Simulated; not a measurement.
# Se2Lu2InNaS2, a composed functional: a self-consistent calculation at fixed positions

Program: an electronic-structure code (development build), plane waves with its own PAW datasets. The cell is a stack of two films. It was generated, and needn't be a real material.

## Input

Lengths are in Å, energies in eV and positions fractional. Keys for the starting density, mixing and convergence are left out.

```yaml
crystal:
  lattice:
    - [3.684345, 0.040575, 0.006828]
    - [1.877309, 3.388518, 0.01383]
    - [0.023698, 0.041741, 13.460229]
  atoms:
    - { symbol: Se, position: [0.019667, 0.047149, 0.077338] }
    - { symbol: Se, position: [0.508536, 0.342011, 0.295775] }
    - { symbol: Lu, position: [0.792475, 0.626584, 0.167257] }
    - { symbol: Lu, position: [0.160871, 0.958914, 0.459214] }
    - { symbol: In, position: [0.879605, 0.081508, 0.678835] }
    - { symbol: Na, position: [0.277534, 0.286751, 0.922834] }
    - { symbol: S, position: [0.07465, 0.451541, 0.563095] }
    - { symbol: S, position: [0.545645, 0.69594, 0.772438] }
kpoints:
  mp_grid: { grid: [6, 5, 2], shift: [0.0, 0.0, 0.0] }
magnetization:
  spin_polarized: false
scf:
  occupations: { method: fermi_dirac }
  lower_state_search: "off"
hamiltonian:
  pseudopotentials: { kind: paw }
  xc: { exchange: b88, correlation: lda }
basis:
  ecutwfc: 420
```

## Result

- Free energy: -49760.0119 eV per cell, -6220.0015 eV per atom (its zero depends on the PAW datasets)
- Energy extrapolated to zero smearing: -49759.9580 eV per cell
- Valence electrons: 116
- k-points at the start of the run: 32
- Spin: not polarised

Electrons near each atom are the smooth valence density's integral over a sphere (radii in Å: Se 1.40, Lu 1.40, In 1.40, Na 1.40, S 1.32). The spheres may overlap, only waves up to 11 Å⁻¹ are summed, and the values aren't ionic charges.

| Atom | Electrons |
|---|---|
| Se 1 | 15.59 |
| Se 2 | 15.30 |
| Lu 3 | 23.33 |
| Lu 4 | 23.14 |
| In 5 | 11.71 |
| Na 6 | 8.29 |
| S 7 | 5.77 |
| S 8 | 5.51 |

Long-wave Fourier components of the smooth valence density, as its integral over the cell times exp(-iG·r), in electrons:

| h k l | d, Å | Re | Im |
|---|---|---|---|
| 0 0 1 | 13.460 | -4.25 | -26.3 |
| 0 0 2 | 6.730 | 0.40 | -17.0 |
| 0 0 3 | 4.487 | -16.7 | -13.3 |
| 0 1 0 | 3.368 | 11.2 | -4.32 |
| 0 0 4 | 3.365 | -0.48 | 19.4 |
| 0 1 1 | 3.272 | -7.82 | 9.77 |
| 0 1 -1 | 3.262 | -19.0 | -12.1 |
| 1 1 0 | 3.261 | 13.5 | -14.4 |
| 1 0 0 | 3.203 | 18.6 | -0.43 |
| 1 1 1 | 3.174 | -23.3 | 3.22 |
| 1 1 -1 | 3.165 | -14.8 | -0.60 |
| 1 0 1 | 3.116 | 8.95 | 16.5 |
| 1 0 -1 | 3.116 | -8.82 | 12.6 |
| 0 1 2 | 3.019 | 37.7 | 0.77 |

This state isn't known to be the ground state.
